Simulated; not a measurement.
# Pb2Rh2, HSE06: a self-consistent calculation at fixed positions

Program: an electronic-structure code (development build), plane waves with its own PAW datasets. The cell is a known structure type with other elements put in, then strained and with its atoms displaced. It was generated, and needn't be a real material.

## Input

Lengths are in Å, energies in eV and positions fractional. Keys for the starting density, mixing and convergence are left out.

```yaml
crystal:
  lattice:
    - [3.940226, -0.080813, 0.039706]
    - [-2.040099, 3.578049, 0.022781]
    - [0.055347, 0.068623, 5.590701]
  atoms:
    - { symbol: Pb, position: [0.36449, 0.702635, 0.237951] }
    - { symbol: Pb, position: [0.715333, 0.296368, 0.763658] }
    - { symbol: Rh, position: [0.03478, 0.068014, 0.019534], spin: 1.0 }
    - { symbol: Rh, position: [0.949423, 0.991637, 0.481381], spin: 1.0 }
kpoints:
  mp_grid: { grid: [3, 3, 2], shift: [0, 0, 0] }
magnetization:
  spin_polarized: true
scf:
  occupations: { method: fermi_dirac, width: 0.0452 }
hamiltonian:
  pseudopotentials: { kind: paw }
  xc: hse06
basis:
  ecutwfc: 420
```

## Result

The hybrid ran on the mesh above. Its free energy and density were then corrected to a 5×5×3 mesh, by adding the change that a PBE run showed between the two meshes.

- Free energy: -36628.9182 eV per cell, -9157.2295 eV per atom (its zero depends on the PAW datasets)
- Valence electrons: 62
- k-points at the start of the run: 10
- Spin: collinear, with every site's spin moment under 0.01 μB

Electrons near each atom are the smooth valence density's integral over a sphere (radii in Å: Pb 1.40, Rh 1.40). The spheres may overlap, only waves up to 11 Å⁻¹ are summed, and the values aren't ionic charges.

| Atom | Electrons |
|---|---|
| Pb 1 | 12.37 |
| Pb 2 | 12.29 |
| Rh 3 | 16.72 |
| Rh 4 | 16.59 |

Long-wave Fourier components of the smooth valence density, as its integral over the cell times exp(-iG·r), in electrons:

| h k l | d, Å | Re | Im |
|---|---|---|---|
| 0 0 1 | 5.589 | 1.82 | -3.57 |
| 0 1 0 | 3.535 | 18.1 | -4.44 |
| 1 -1 0 | 3.501 | 11.4 | 8.90 |
| 1 0 0 | 3.382 | 15.4 | 3.07 |
| 0 1 1 | 3.022 | 12.5 | -7.57 |
| 1 -1 1 | 2.975 | 9.75 | -5.44 |
| 1 -1 -1 | 2.959 | -11.1 | 4.57 |
| 0 1 -1 | 2.954 | -14.8 | -2.66 |
| 1 0 1 | 2.932 | -12.6 | -4.64 |
| 1 0 -1 | 2.856 | 11.9 | -6.03 |
| 0 0 2 | 2.794 | 5.98 | 0.04 |
| 0 1 2 | 2.219 | 18.0 | -2.65 |
| 1 -1 2 | 2.190 | 22.3 | 1.32 |
| 1 0 2 | 2.186 | 16.2 | -0.18 |

This state isn't known to be the ground state.
